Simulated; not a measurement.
# I2NC5H3, PBE with spin-orbit coupling: a self-consistent calculation at fixed positions

Program: an electronic-structure code (development build), plane waves with its own PAW datasets. The cell comes from a database entry, at a slightly scaled volume.

## Input

Lengths are in Å, energies in eV and positions fractional. Keys for the starting density, mixing and convergence are left out.

```yaml
crystal:
  lattice:
    - [-3.430797, 0.0, 3.124219]
    - [3.430797, 0.0, 3.124219]
    - [0.0, 8.577622, 3.124219]
  atoms:
    - { symbol: I, position: [0.02609, 0.02609, 0.65822] }
    - { symbol: I, position: [0.68431, 0.68431, 0.34178] }
    - { symbol: "N", position: [0.7865, 0.7865, 0.0] }
    - { symbol: C, position: [0.7396, 0.7396, 0.8684] }
    - { symbol: C, position: [0.608, 0.608, 0.1316] }
    - { symbol: C, position: [0.5213, 0.5213, 0.858] }
    - { symbol: C, position: [0.3793, 0.3793, 0.142] }
    - { symbol: H, position: [0.493913, 0.493913, 0.747531] }
    - { symbol: H, position: [0.241444, 0.241444, 0.252469] }
    - { symbol: C, position: [0.342, 0.342, 0.0] }
    - { symbol: H, position: [0.169305, 0.169305, 0.0] }
kpoints:
  mp_grid: { grid: [4, 4, 2], shift: [0.5, 0.5, 0.0] }
magnetization:
  noncollinear: true
  spin_orbit: true
scf:
  occupations: { method: fermi_dirac }
hamiltonian:
  pseudopotentials: { kind: paw_fr }
  xc: pbe
basis:
  ecutwfc: 420
```

## Result

- Free energy: -16716.6017 eV per cell, -1519.6911 eV per atom (its zero depends on the PAW datasets)
- Energy extrapolated to zero smearing: -16716.6017 eV per cell
- Valence electrons: 62
- k-points at the start of the run: 12
- Spin: spinor wavefunctions, with every site's spin moment under 0.01 μB

Electrons near each atom are the smooth valence density's integral over a sphere (radii in Å: I 1.40, N 1.02, C 1.06, H 0.66). The spheres may overlap, only waves up to 11 Å⁻¹ are summed, and the values aren't ionic charges.

| Atom | Electrons |
|---|---|
| I 1 | 15.13 |
| I 2 | 15.13 |
| N 3 | 5.51 |
| C 4 | 4.63 |
| C 5 | 4.63 |
| C 6 | 4.70 |
| C 7 | 4.70 |
| H 8 | 0.88 |
| H 9 | 0.88 |
| C 10 | 4.69 |
| H 11 | 0.88 |

Long-wave Fourier components of the smooth valence density, as its integral over the cell times exp(-iG·r), in electrons:

| h k l | d, Å | Re | Im |
|---|---|---|---|
| 0 0 1 | 8.578 | 1.89 | 0.00 |
| 0 1 0 | 4.461 | -1.27 | 13.0 |
| 0 1 1 | 4.461 | -1.27 | 13.0 |
| 1 0 0 | 4.461 | -1.27 | 13.0 |
| 1 0 1 | 4.461 | -1.27 | 13.0 |
| 0 0 2 | 4.289 | -5.86 | 0.00 |
| 0 1 2 | 3.594 | -15.7 | -15.6 |
| 0 1 -1 | 3.594 | -15.7 | -15.6 |
| 1 0 2 | 3.594 | -15.7 | -15.6 |
| 1 0 -1 | 3.594 | -15.7 | -15.6 |
| 1 -1 0 | 3.431 | 40.9 | 0.00 |
| 1 -1 1 | 3.185 | 1.51 | 0.00 |
| 1 -1 -1 | 3.185 | 1.51 | 0.00 |
| 1 1 1 | 3.124 | -8.31 | 23.7 |

This state isn't known to be the ground state.
